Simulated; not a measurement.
# Te2Rb4O6, PBE: a self-consistent calculation at fixed positions

Program: an electronic-structure code (development build), plane waves with its own PAW datasets. The cell matches entry 7222622 of the Crystallography Open Database, at 0.980 times its volume per atom.

## Input

Lengths are in Å, energies in eV and positions fractional. Keys for the starting density, mixing and convergence are left out.

```yaml
crystal:
  lattice:
    - [0.0, 6.437089, 0.0]
    - [5.582784, -3.218545, 0.0]
    - [0.0, 0.0, -7.440401]
  atoms:
    - { symbol: Te, position: [0.34, 0.68, 0.648] }
    - { symbol: Te, position: [0.66, 0.32, 0.352] }
    - { symbol: Rb, position: [0.666, 0.332, 0.875] }
    - { symbol: Rb, position: [0.334, 0.668, 0.125] }
    - { symbol: O, position: [0.766, 0.532, 0.546] }
    - { symbol: O, position: [0.234, 0.468, 0.454] }
    - { symbol: Rb, position: [0.0, 0.0, 0.5] }
    - { symbol: Rb, position: [0.0, 0.0, 0.0] }
    - { symbol: O, position: [0.19, 0.81, 0.781] }
    - { symbol: O, position: [0.38, 0.19, 0.219] }
    - { symbol: O, position: [0.81, 0.19, 0.219] }
    - { symbol: O, position: [0.62, 0.81, 0.781] }
kpoints:
  mp_grid: { grid: [3, 3, 3], shift: [0.0, 0.5, 0.5] }
magnetization:
  spin_polarized: false
scf:
  occupations: { method: fermi_dirac, width: 0.015 }
  lower_state_search: "off"
hamiltonian:
  pseudopotentials: { kind: paw }
  xc: pbe
basis:
  ecutwfc: 420
```

## Result

- Free energy: -30429.5859 eV per cell, -2535.7988 eV per atom (its zero depends on the PAW datasets)
- Energy extrapolated to zero smearing: -30429.5820 eV per cell
- Valence electrons: 104
- k-points at the start of the run: 10
- Spin: not polarised

Electrons near each atom are the smooth valence density's integral over a sphere (radii in Å: Te 1.40, Rb 1.40, O 0.95). The spheres may overlap, only waves up to 11 Å⁻¹ are summed, and the values aren't ionic charges.

| Atom | Electrons |
|---|---|
| Te 1 | 14.95 |
| Te 2 | 14.95 |
| Rb 3 | 7.48 |
| Rb 4 | 7.48 |
| O 5 | 5.65 |
| O 6 | 5.65 |
| Rb 7 | 7.51 |
| Rb 8 | 7.52 |
| O 9 | 5.69 |
| O 10 | 5.69 |
| O 11 | 5.69 |
| O 12 | 5.69 |

Long-wave Fourier components of the smooth valence density, as its integral over the cell times exp(-iG·r), in electrons:

| h k l | d, Å | Re | Im |
|---|---|---|---|
| 0 0 1 | 7.440 | -13.0 | 0.00 |
| 0 1 0 | 5.583 | -6.83 | 0.00 |
| 1 0 0 | 5.577 | -10.2 | 0.00 |
| 1 -1 0 | 5.577 | -10.2 | 0.00 |
| 0 1 1 | 4.465 | -16.9 | 0.00 |
| 0 1 -1 | 4.465 | 44.1 | 0.00 |
| 1 0 1 | 4.462 | 9.69 | 0.00 |
| 1 0 -1 | 4.462 | -6.74 | 0.00 |
| 1 -1 1 | 4.462 | -6.74 | 0.00 |
| 1 -1 -1 | 4.462 | 9.69 | 0.00 |
| 0 0 2 | 3.720 | -5.85 | 0.00 |
| 1 1 0 | 3.222 | 35.6 | 0.00 |
| 1 -2 0 | 3.222 | 35.6 | 0.00 |
| 2 -1 0 | 3.219 | 30.2 | 0.00 |

This state isn't known to be the ground state.
